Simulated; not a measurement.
# Au4Ba2P8, a composed functional: a self-consistent calculation at fixed positions

Program: an electronic-structure code (development build), plane waves with its own PAW datasets. The cell matches entry 4335202 of the Crystallography Open Database, at 0.971 times its volume per atom.

## Input

Lengths are in Å, energies in eV and positions fractional. Keys for the starting density, mixing and convergence are left out.

```yaml
crystal:
  lattice:
    - [-3.226641, 4.390085, 0.0]
    - [3.226641, 0.0, 10.815047]
    - [3.226641, 4.390085, 0.0]
  atoms:
    - { symbol: Au, position: [0.28814, 0.57628, 0.96186] }
    - { symbol: Au, position: [0.96186, 0.92372, 0.28814] }
    - { symbol: Au, position: [0.71186, 0.42372, 0.03814] }
    - { symbol: Au, position: [0.03814, 0.07628, 0.71186] }
    - { symbol: Ba, position: [0.125, 0.25, 0.125] }
    - { symbol: Ba, position: [0.875, 0.75, 0.875] }
    - { symbol: P, position: [0.11932, 0.59446, 0.39906] }
    - { symbol: P, position: [0.47514, 0.59446, 0.50648] }
    - { symbol: P, position: [0.50648, 0.90554, 0.47514] }
    - { symbol: P, position: [0.39906, 0.90554, 0.11932] }
    - { symbol: P, position: [0.88068, 0.40554, 0.60094] }
    - { symbol: P, position: [0.52486, 0.40554, 0.49352] }
    - { symbol: P, position: [0.49352, 0.09446, 0.52486] }
    - { symbol: P, position: [0.60094, 0.09446, 0.88068] }
kpoints:
  mp_grid: { grid: [4, 2, 4], shift: [0.0, 0.0, 0.0] }
magnetization:
  spin_polarized: false
scf:
  occupations: { method: gaussian, width: 0.015 }
  lower_state_search: "off"
hamiltonian:
  pseudopotentials: { kind: paw }
  xc: { exchange: r2scan, correlation: pbe }
basis:
  ecutwfc: 500
```

## Result

- Free energy: -70656.0367 eV per cell, -5046.8598 eV per atom (its zero depends on the PAW datasets)
- Energy extrapolated to zero smearing: -70656.0367 eV per cell
- Valence electrons: 136
- k-points at the start of the run: 14
- Spin: not polarised

Electrons near each atom are the smooth valence density's integral over a sphere (radii in Å: Au 1.40, Ba 1.40, P 1.39). The spheres may overlap, only waves up to 11 Å⁻¹ are summed, and the values aren't ionic charges.

| Atom | Electrons |
|---|---|
| Au 1 | 18.05 |
| Au 2 | 18.05 |
| Au 3 | 18.05 |
| Au 4 | 18.05 |
| Ba 5 | 7.33 |
| Ba 6 | 7.33 |
| P 7 | 4.90 |
| P 8 | 4.90 |
| P 9 | 4.90 |
| P 10 | 4.90 |
| P 11 | 4.90 |
| P 12 | 4.90 |
| P 13 | 4.90 |
| P 14 | 4.90 |

Long-wave Fourier components of the smooth valence density, as its integral over the cell times exp(-iG·r), in electrons:

| h k l | d, Å | Re | Im |
|---|---|---|---|
| 0 2 0 | 5.407 | 34.5 | 0.00 |
| 0 0 1 | 5.056 | 17.9 | 0.00 |
| 0 1 1 | 5.056 | -17.9 | 0.00 |
| 1 0 0 | 5.056 | 17.9 | 0.00 |
| 1 -1 0 | 5.056 | 17.9 | 0.00 |
| 0 1 -1 | 4.218 | -30.8 | 0.00 |
| 0 2 1 | 4.218 | 30.8 | 0.00 |
| 1 1 0 | 4.218 | 30.8 | 0.00 |
| 1 -2 0 | 4.218 | 30.8 | 0.00 |
| 1 1 1 | 4.068 | 14.9 | 0.00 |
| 1 -1 1 | 4.068 | -14.9 | 0.00 |
| 0 2 -1 | 3.326 | -24.4 | 0.00 |
| 0 3 1 | 3.326 | 24.4 | 0.00 |
| 1 2 0 | 3.326 | -24.4 | 0.00 |

This state isn't known to be the ground state.
